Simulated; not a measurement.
# Ce4Ga4Zn4, a composed functional: a self-consistent calculation at fixed positions

Program: an electronic-structure code (development build), plane waves with its own PAW datasets. The cell is a known structure type with other elements put in, then strained and with its atoms displaced. It was generated, and needn't be a real material.

## Input

Lengths are in Å, energies in eV and positions fractional. Keys for the starting density, mixing and convergence are left out.

```yaml
crystal:
  lattice:
    - [7.200707, 0.033602, -0.022156]
    - [0.020939, 4.606027, 0.03385]
    - [-0.023514, 0.057651, 7.738996]
  atoms:
    - { symbol: Ce, position: [0.010719, 0.240433, 0.697143] }
    - { symbol: Ce, position: [0.484426, 0.760643, 0.199012] }
    - { symbol: Ce, position: [0.512344, 0.271883, 0.808199] }
    - { symbol: Ce, position: [0.980942, 0.742632, 0.318892] }
    - { symbol: Ga, position: [0.310519, 0.267964, 0.41478] }
    - { symbol: Ga, position: [0.196579, 0.75144, 0.922916] }
    - { symbol: Ga, position: [0.794593, 0.264549, 0.073861] }
    - { symbol: Ga, position: [0.69541, 0.720545, 0.591466] }
    - { symbol: Zn, position: [0.193765, 0.254056, 0.085516] }
    - { symbol: Zn, position: [0.317131, 0.760212, 0.583703] }
    - { symbol: Zn, position: [0.687488, 0.267833, 0.412062] }
    - { symbol: Zn, position: [0.803551, 0.73325, 0.908933] }
kpoints:
  mp_grid: { grid: [3, 4, 3], shift: [0.0, 0.5, 0.5] }
magnetization:
  spin_polarized: false
scf:
  occupations: { method: methfessel_paxton, width: 0.0314 }
  lower_state_search: "off"
hamiltonian:
  pseudopotentials: { kind: paw }
  xc:
    exchange: { pbe: { weight: 1.0, kappa: 1.081, mu: 0.2311 } }
    correlation: { pbe: { weight: 1.0, beta: 0.039 } }
basis:
  ecutwfc: 420
```

## Result

- Free energy: -54976.2862 eV per cell, -4581.3572 eV per atom (its zero depends on the PAW datasets)
- Energy extrapolated to zero smearing: -54976.2860 eV per cell
- Valence electrons: 148
- k-points at the start of the run: 18
- Spin: not polarised

Electrons near each atom are the smooth valence density's integral over a sphere (radii in Å: Ce 1.40, Ga 1.40, Zn 1.40). The spheres may overlap, only waves up to 11 Å⁻¹ are summed, and the values aren't ionic charges.

| Atom | Electrons |
|---|---|
| Ce 1 | 9.36 |
| Ce 2 | 9.39 |
| Ce 3 | 9.38 |
| Ce 4 | 9.34 |
| Ga 5 | 12.14 |
| Ga 6 | 12.11 |
| Ga 7 | 12.13 |
| Ga 8 | 12.19 |
| Zn 9 | 11.33 |
| Zn 10 | 11.34 |
| Zn 11 | 11.36 |
| Zn 12 | 11.37 |

Long-wave Fourier components of the smooth valence density, as its integral over the cell times exp(-iG·r), in electrons:

| h k l | d, Å | Re | Im |
|---|---|---|---|
| 0 0 1 | 7.738 | 0.06 | 0.94 |
| 1 0 0 | 7.200 | -2.56 | 0.88 |
| 1 0 -1 | 5.288 | 15.9 | -0.88 |
| 1 0 1 | 5.255 | 12.4 | 0.85 |
| 0 1 0 | 4.606 | -6.45 | -0.03 |
| 0 1 1 | 3.984 | -14.5 | -1.21 |
| 0 1 -1 | 3.932 | 16.7 | -0.91 |
| 1 1 0 | 3.896 | 1.19 | -3.73 |
| 0 0 2 | 3.869 | 19.3 | 1.86 |
| 1 -1 0 | 3.864 | 1.12 | -4.61 |
| 2 0 0 | 3.600 | -34.9 | 0.64 |
| 1 1 1 | 3.493 | 5.43 | 1.14 |
| 1 -1 -1 | 3.479 | -5.67 | -1.48 |
| 1 1 -1 | 3.467 | -0.06 | -0.68 |

This state isn't known to be the ground state.
